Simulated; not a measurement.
# Sr4N8Si4, r2SCAN: a self-consistent calculation at fixed positions

Program: an electronic-structure code (development build), plane waves with its own PAW datasets. The cell matches entry 4343851 of the Crystallography Open Database, at 0.974 times its volume per atom.

## Input

Lengths are in Å, energies in eV and positions fractional. Keys for the starting density, mixing and convergence are left out.

```yaml
crystal:
  lattice:
    - [5.92960419, 0.0, 0.0]
    - [0.0, 7.25782426, 0.0]
    - [-2.17738396, 0.0, 5.00334362]
  atoms:
    - { symbol: Sr, position: [0.33876, 0.57382, 0.1755] }
    - { symbol: Sr, position: [0.66124, 0.07382, 0.3245] }
    - { symbol: Sr, position: [0.66124, 0.42618, 0.8245] }
    - { symbol: Sr, position: [0.33876, 0.92618, 0.6755] }
    - { symbol: "N", position: [0.20829, 0.58773, 0.58406] }
    - { symbol: "N", position: [0.79171, 0.08773, 0.91594] }
    - { symbol: "N", position: [0.79171, 0.41227, 0.41594] }
    - { symbol: "N", position: [0.20829, 0.91227, 0.08406] }
    - { symbol: Si, position: [0.1049, 0.1419, 0.0682] }
    - { symbol: Si, position: [0.8951, 0.6419, 0.4318] }
    - { symbol: Si, position: [0.8951, 0.8581, 0.9318] }
    - { symbol: Si, position: [0.1049, 0.3581, 0.5682] }
    - { symbol: "N", position: [0.21543, 0.22439, 0.3862] }
    - { symbol: "N", position: [0.78457, 0.72439, 0.1138] }
    - { symbol: "N", position: [0.78457, 0.77561, 0.6138] }
    - { symbol: "N", position: [0.21543, 0.27561, 0.8862] }
kpoints:
  mp_grid: { grid: [4, 3, 4], shift: [0.0, 0.0, 0.0] }
magnetization:
  spin_polarized: false
scf:
  occupations: { method: fermi_dirac }
  lower_state_search: "off"
hamiltonian:
  pseudopotentials: { kind: paw }
  xc: r2scan
basis:
  ecutwfc: 500
```

## Result

- Free energy: -19877.4389 eV per cell, -1242.3399 eV per atom (its zero depends on the PAW datasets)
- Energy extrapolated to zero smearing: -19877.4389 eV per cell
- Valence electrons: 96
- k-points at the start of the run: 20
- Spin: not polarised

Electrons near each atom are the smooth valence density's integral over a sphere (radii in Å: Sr 1.40, N 1.02, Si 1.40). The spheres may overlap, only waves up to 11 Å⁻¹ are summed, and the values aren't ionic charges.

| Atom | Electrons |
|---|---|
| Sr 1 | 8.10 |
| Sr 2 | 8.10 |
| Sr 3 | 8.10 |
| Sr 4 | 8.10 |
| N 5 | 5.19 |
| N 6 | 5.19 |
| N 7 | 5.19 |
| N 8 | 5.19 |
| Si 9 | 6.03 |
| Si 10 | 6.03 |
| Si 11 | 6.03 |
| Si 12 | 6.03 |
| N 13 | 5.23 |
| N 14 | 5.23 |
| N 15 | 5.23 |
| N 16 | 5.23 |

Long-wave Fourier components of the smooth valence density, as its integral over the cell times exp(-iG·r), in electrons:

| h k l | d, Å | Re | Im |
|---|---|---|---|
| 1 0 0 | 5.437 | 0.98 | 0.00 |
| 1 1 0 | 4.351 | -1.86 | 0.00 |
| 1 -1 0 | 4.351 | 1.86 | 0.00 |
| 0 1 1 | 4.119 | 4.80 | 0.00 |
| 0 1 -1 | 4.119 | 4.80 | 0.00 |
| 1 1 -1 | 3.971 | 4.64 | 0.00 |
| 1 -1 -1 | 3.971 | 4.64 | 0.00 |
| 0 2 0 | 3.629 | 4.12 | 0.00 |
| 1 2 0 | 3.018 | -7.84 | 0.00 |
| 1 -2 0 | 3.018 | -7.84 | 0.00 |
| 0 2 1 | 2.938 | -10.8 | 0.00 |
| 0 2 -1 | 2.938 | 10.8 | 0.00 |
| 1 1 1 | 2.862 | 11.9 | 0.00 |
| 1 -1 1 | 2.862 | 11.9 | 0.00 |

This state isn't known to be the ground state.
